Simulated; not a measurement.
# Tm2Zn2, RPBE: a self-consistent calculation at fixed positions

Program: an electronic-structure code (development build), plane waves with its own PAW datasets. The cell is a slab in vacuum. It was generated, and needn't be a real material.

## Input

Lengths are in Å, energies in eV and positions fractional. Keys for the starting density, mixing and convergence are left out.

```yaml
crystal:
  lattice:
    - [3.66395, 0.0, 0.0]
    - [-0.03091, 3.90175, 0.0]
    - [0.0, 0.0, 22.52541304]
  atoms:
    - { symbol: Tm, position: [0.907074, 0.02468, 0.45268695] }
    - { symbol: Tm, position: [0.90509, 0.024128, 0.62264843] }
    - { symbol: Zn, position: [0.550065, 0.464916, 0.37735157] }
    - { symbol: Zn, position: [0.389187, 0.492059, 0.55657199] }
kpoints:
  mp_grid: { grid: [5, 5, 1], shift: [0.5, 0.5, 0.0] }
magnetization:
  spin_polarized: false
scf:
  occupations: { method: fermi_dirac }
  lower_state_search: "off"
hamiltonian:
  pseudopotentials: { kind: paw }
  xc: rpbe
efield:
  axis: 3
  dipole_correction: true
basis:
  ecutwfc: 420
```

## Result

- Free energy: -32495.1003 eV per cell, -8123.7751 eV per atom (its zero depends on the PAW datasets)
- Energy extrapolated to zero smearing: -32494.7109 eV per cell
- Valence electrons: 70
- k-points at the start of the run: 13
- Spin: not polarised

Electrons near each atom are the smooth valence density's integral over a sphere (radii in Å: Tm 1.40, Zn 1.40). The spheres may overlap, only waves up to 11 Å⁻¹ are summed, and the values aren't ionic charges.

| Atom | Electrons |
|---|---|
| Tm 1 | 20.82 |
| Tm 2 | 20.84 |
| Zn 3 | 11.00 |
| Zn 4 | 11.10 |

Long-wave Fourier components of the smooth valence density, as its integral over the cell times exp(-iG·r), in electrons:

| h k l | d, Å | Re | Im |
|---|---|---|---|
| 0 0 1 | 22.525 | -57.9 | 5.04 |
| 0 0 2 | 11.263 | 28.3 | -5.74 |
| 0 0 3 | 7.508 | 3.08 | 0.79 |
| 0 0 4 | 5.631 | -21.7 | 7.43 |
| 0 0 5 | 4.505 | 22.6 | -14.7 |
| 0 1 0 | 3.902 | 16.4 | -8.04 |
| 0 1 1 | 3.845 | -14.1 | 16.6 |
| 0 1 -1 | 3.845 | -13.6 | -3.58 |
| 0 0 6 | 3.754 | -11.3 | 17.5 |
| 0 1 2 | 3.687 | 8.11 | -13.3 |
| 0 1 -2 | 3.687 | 6.87 | 7.74 |
| 1 0 0 | 3.664 | 12.9 | 16.2 |
| 1 0 1 | 3.616 | -10.9 | -3.30 |
| 1 0 -1 | 3.616 | -11.2 | -21.8 |

This state isn't known to be the ground state.
